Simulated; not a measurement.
# CsSiRu3, PBE: a self-consistent calculation at fixed positions

Program: an electronic-structure code (development build), plane waves with its own PAW datasets. The cell is a known structure type with other elements put in, at an estimated volume. It was generated, and needn't be a real material.

## Input

Lengths are in Å, energies in eV and positions fractional. Keys for the starting density, mixing and convergence are left out.

```yaml
crystal:
  lattice:
    - [4.551024, 0.0, 0.0]
    - [0.0, 4.551024, 0.0]
    - [0.0, 0.0, 4.551024]
  atoms:
    - { symbol: Cs, position: [0.0, 0.0, 0.0] }
    - { symbol: Si, position: [0.5, 0.5, 0.5] }
    - { symbol: Ru, position: [0.0, 0.5, 0.5] }
    - { symbol: Ru, position: [0.5, 0.0, 0.5] }
    - { symbol: Ru, position: [0.5, 0.5, 0.0] }
kpoints:
  mp_grid: { grid: [4, 4, 4], shift: [0.5, 0.5, 0.5] }
magnetization:
  spin_polarized: false
scf:
  occupations: { method: cold, width: 0.0115 }
  lower_state_search: "off"
hamiltonian:
  pseudopotentials: { kind: paw }
  xc: pbe
basis:
  ecutwfc: 420
```

## Result

- Free energy: -23936.5702 eV per cell, -4787.3140 eV per atom (its zero depends on the PAW datasets)
- Energy extrapolated to zero smearing: -23936.5697 eV per cell
- Valence electrons: 61
- k-points at the start of the run: 4
- Spin: not polarised

Electrons near each atom are the smooth valence density's integral over a sphere (radii in Å: Cs 1.40, Si 1.40, Ru 1.40). The spheres may overlap, only waves up to 11 Å⁻¹ are summed, and the values aren't ionic charges.

| Atom | Electrons |
|---|---|
| Cs 1 | 6.76 |
| Si 2 | 4.80 |
| Ru 3 | 15.11 |
| Ru 4 | 15.11 |
| Ru 5 | 15.11 |

Long-wave Fourier components of the smooth valence density, as its integral over the cell times exp(-iG·r), in electrons:

| h k l | d, Å | Re | Im |
|---|---|---|---|
| 0 0 1 | 4.551 | -9.62 | 0.00 |
| 0 1 0 | 4.551 | -9.62 | 0.00 |
| 1 0 0 | 4.551 | -9.62 | 0.00 |
| 0 1 1 | 3.218 | -5.53 | 0.00 |
| 0 1 -1 | 3.218 | -5.53 | 0.00 |
| 1 0 1 | 3.218 | -5.53 | 0.00 |
| 1 0 -1 | 3.218 | -5.53 | 0.00 |
| 1 1 0 | 3.218 | -5.53 | 0.00 |
| 1 -1 0 | 3.218 | -5.53 | 0.00 |
| 1 1 1 | 2.627 | 26.7 | 0.00 |
| 1 1 -1 | 2.627 | 26.7 | 0.00 |
| 1 -1 1 | 2.627 | 26.7 | 0.00 |
| 1 -1 -1 | 2.627 | 26.7 | 0.00 |
| 0 0 2 | 2.276 | 22.7 | 0.00 |

This state isn't known to be the ground state.
